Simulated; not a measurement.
# Si4Hf4Pt4, a composed functional: a self-consistent calculation at fixed positions

Program: an electronic-structure code (development build), plane waves with its own PAW datasets. The cell is a slab in vacuum. It was generated, and needn't be a real material.

## Input

Lengths are in Å, energies in eV and positions fractional. Keys for the starting density, mixing and convergence are left out.

```yaml
crystal:
  lattice:
    - [3.91475, 0.0, 0.0]
    - [-0.016057, 7.535703, 0.0]
    - [0.0, 0.0, 19.027874]
  atoms:
    - { symbol: Si, position: [0.241167, 0.614117, 0.065101] }
    - { symbol: Si, position: [0.743851, 0.12668, 0.054168] }
    - { symbol: Si, position: [0.272847, 0.88911, 0.236584] }
    - { symbol: Si, position: [0.791051, 0.355129, 0.228183] }
    - { symbol: Hf, position: [0.266416, 0.170584, 0.15229] }
    - { symbol: Hf, position: [0.708205, 0.694006, 0.305546] }
    - { symbol: Hf, position: [0.20727, 0.333163, 0.32707] }
    - { symbol: Hf, position: [0.73498, 0.830735, 0.13758] }
    - { symbol: Pt, position: [0.264075, 0.559253, 0.197112] }
    - { symbol: Pt, position: [0.737521, 0.049607, 0.272493] }
    - { symbol: Pt, position: [0.246708, 0.94074, 0.024734] }
    - { symbol: Pt, position: [0.74563, 0.455844, 0.089417] }
kpoints:
  mp_grid: { grid: [5, 3, 1], shift: [0.5, 0.5, 0.0] }
magnetization:
  spin_polarized: false
scf:
  occupations: { method: fermi_dirac, width: 0.0774 }
  lower_state_search: "off"
hamiltonian:
  pseudopotentials: { kind: paw }
  xc: { exchange: rpw86, correlation: pbe }
basis:
  ecutwfc: 420
```

## Result

- Free energy: -116169.7577 eV per cell, -9680.8131 eV per atom (its zero depends on the PAW datasets)
- Energy extrapolated to zero smearing: -116169.6672 eV per cell
- Valence electrons: 192
- k-points at the start of the run: 8
- Spin: not polarised

Electrons near each atom are the smooth valence density's integral over a sphere (radii in Å: Si 1.40, Hf 1.40, Pt 1.40). The spheres may overlap, only waves up to 11 Å⁻¹ are summed, and the values aren't ionic charges.

| Atom | Electrons |
|---|---|
| Si 1 | 3.69 |
| Si 2 | 3.57 |
| Si 3 | 4.00 |
| Si 4 | 3.83 |
| Hf 5 | 24.02 |
| Hf 6 | 23.85 |
| Hf 7 | 23.80 |
| Hf 8 | 23.99 |
| Pt 9 | 17.15 |
| Pt 10 | 17.20 |
| Pt 11 | 16.93 |
| Pt 12 | 17.15 |

Long-wave Fourier components of the smooth valence density, as its integral over the cell times exp(-iG·r), in electrons:

| h k l | d, Å | Re | Im |
|---|---|---|---|
| 0 0 1 | 19.028 | 54.7 | -144 |
| 0 0 2 | 9.514 | -53.2 | -44.1 |
| 0 1 0 | 7.536 | 3.10 | 3.42 |
| 0 1 1 | 7.006 | 17.1 | 12.4 |
| 0 1 -1 | 7.006 | 16.5 | 2.91 |
| 0 0 3 | 6.343 | 7.16 | -3.30 |
| 0 1 2 | 5.907 | 17.0 | -11.2 |
| 0 1 -2 | 5.907 | 5.33 | 15.5 |
| 0 1 3 | 4.853 | -8.29 | 0.37 |
| 0 1 -3 | 4.853 | -1.83 | -0.46 |
| 0 0 4 | 4.757 | -17.9 | -37.4 |
| 0 1 4 | 4.022 | 13.4 | 19.4 |
| 0 1 -4 | 4.022 | 10.7 | 0.57 |
| 1 0 0 | 3.915 | -5.94 | 0.24 |

This state isn't known to be the ground state.
